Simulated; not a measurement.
# BiBa3O, Hartree-Fock: a self-consistent calculation at fixed positions

Program: an electronic-structure code (development build), plane waves with its own PAW datasets. The cell is a known structure type with other elements put in, at an estimated volume. It was generated, and needn't be a real material.

## Input

Lengths are in Å, energies in eV and positions fractional. Keys for the starting density, mixing and convergence are left out.

```yaml
crystal:
  lattice:
    - [5.445863, 0.0, 0.0]
    - [0.0, 5.445863, 0.0]
    - [0.0, 0.0, 5.445863]
  atoms:
    - { symbol: Bi, position: [0.5, 0.5, 0.5] }
    - { symbol: Ba, position: [0.5, 0.0, 0.0] }
    - { symbol: Ba, position: [0.0, 0.5, 0.0] }
    - { symbol: Ba, position: [0.0, 0.0, 0.5] }
    - { symbol: O, position: [0.0, 0.0, 0.0] }
kpoints:
  mp_grid: { grid: [2, 2, 2], shift: [0, 0, 0] }
magnetization:
  spin_polarized: false
scf:
  occupations: { method: fermi_dirac }
hamiltonian:
  pseudopotentials: { kind: paw }
  xc: hf
basis:
  ecutwfc: 420
```

## Result

The hybrid ran on the mesh above. Its free energy and density were then corrected to a 4×4×4 mesh, by adding the change that a PBE run showed between the two meshes.

- Free energy: -30470.7840 eV per cell, -6094.1568 eV per atom (its zero depends on the PAW datasets)
- Valence electrons: 51
- k-points at the start of the run: 4
- Spin: not polarised

Electrons near each atom are the smooth valence density's integral over a sphere (radii in Å: Bi 1.40, Ba 1.40, O 0.95). The spheres may overlap, only waves up to 11 Å⁻¹ are summed, and the values aren't ionic charges.

| Atom | Electrons |
|---|---|
| Bi 1 | 12.93 |
| Ba 2 | 7.35 |
| Ba 3 | 7.35 |
| Ba 4 | 7.35 |
| O 5 | 5.75 |

Long-wave Fourier components of the smooth valence density, as its integral over the cell times exp(-iG·r), in electrons:

| h k l | d, Å | Re | Im |
|---|---|---|---|
| 0 0 1 | 5.446 | 0.18 | 0.00 |
| 0 1 0 | 5.446 | 0.18 | 0.00 |
| 1 0 0 | 5.446 | 0.18 | 0.00 |
| 0 1 1 | 3.851 | 10.5 | 0.00 |
| 0 1 -1 | 3.851 | 10.5 | 0.00 |
| 1 0 1 | 3.851 | 10.5 | 0.00 |
| 1 0 -1 | 3.851 | 10.5 | 0.00 |
| 1 1 0 | 3.851 | 10.5 | 0.00 |
| 1 -1 0 | 3.851 | 10.5 | 0.00 |
| 1 1 1 | 3.144 | -14.4 | 0.00 |
| 1 1 -1 | 3.144 | -14.4 | 0.00 |
| 1 -1 1 | 3.144 | -14.4 | 0.00 |
| 1 -1 -1 | 3.144 | -14.4 | 0.00 |
| 0 0 2 | 2.723 | 19.8 | 0.00 |

This state isn't known to be the ground state.
